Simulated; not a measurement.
# SrTa3, a composed functional: a self-consistent calculation at fixed positions

Program: an electronic-structure code (development build), plane waves with its own PAW datasets. The cell is a known structure type with other elements put in, at an estimated volume. It was generated, and needn't be a real material.

## Input

Lengths are in Å, energies in eV and positions fractional. Keys for the starting density, mixing and convergence are left out.

```yaml
crystal:
  lattice:
    - [4.25867, 0.0, 0.0]
    - [0.0, 4.25867, 0.0]
    - [0.0, 0.0, 4.25867]
  atoms:
    - { symbol: Sr, position: [0.0, 0.0, 0.0] }
    - { symbol: Ta, position: [0.0, 0.5, 0.5] }
    - { symbol: Ta, position: [0.5, 0.0, 0.5] }
    - { symbol: Ta, position: [0.5, 0.5, 0.0] }
kpoints:
  mp_grid: { grid: [3, 3, 3], shift: [0, 0, 0] }
magnetization:
  spin_polarized: false
scf:
  occupations: { method: fermi_dirac }
hamiltonian:
  pseudopotentials: { kind: paw }
  xc: { exchange: pbesol, correlation: pbesol, exx: { coeff: 0.156 } }
basis:
  ecutwfc: 420
```

## Result

The hybrid ran on the mesh above. Its free energy and density were then corrected to a 4×4×4 mesh, by adding the change that a PBEsol run showed between the two meshes.

- Free energy: -32978.9639 eV per cell, -8244.7410 eV per atom (its zero depends on the PAW datasets)
- Valence electrons: 49
- k-points at the start of the run: 4
- Spin: not polarised

Electrons near each atom are the smooth valence density's integral over a sphere (radii in Å: Sr 1.40, Ta 1.40). The spheres may overlap, only waves up to 11 Å⁻¹ are summed, and the values aren't ionic charges.

| Atom | Electrons |
|---|---|
| Sr 1 | 8.62 |
| Ta 2 | 11.26 |
| Ta 3 | 11.26 |
| Ta 4 | 11.26 |

Long-wave Fourier components of the smooth valence density, as its integral over the cell times exp(-iG·r), in electrons:

| h k l | d, Å | Re | Im |
|---|---|---|---|
| 0 0 1 | 4.259 | -2.49 | 0.00 |
| 0 1 0 | 4.259 | -2.49 | 0.00 |
| 1 0 0 | 4.259 | -2.49 | 0.00 |
| 0 1 1 | 3.011 | -1.87 | 0.00 |
| 0 1 -1 | 3.011 | -1.87 | 0.00 |
| 1 0 1 | 3.011 | -1.87 | 0.00 |
| 1 0 -1 | 3.011 | -1.87 | 0.00 |
| 1 1 0 | 3.011 | -1.87 | 0.00 |
| 1 -1 0 | 3.011 | -1.87 | 0.00 |
| 1 1 1 | 2.459 | 18.3 | 0.00 |
| 1 1 -1 | 2.459 | 18.3 | 0.00 |
| 1 -1 1 | 2.459 | 18.3 | 0.00 |
| 1 -1 -1 | 2.459 | 18.3 | 0.00 |
| 0 0 2 | 2.129 | 14.2 | 0.00 |

This state isn't known to be the ground state.
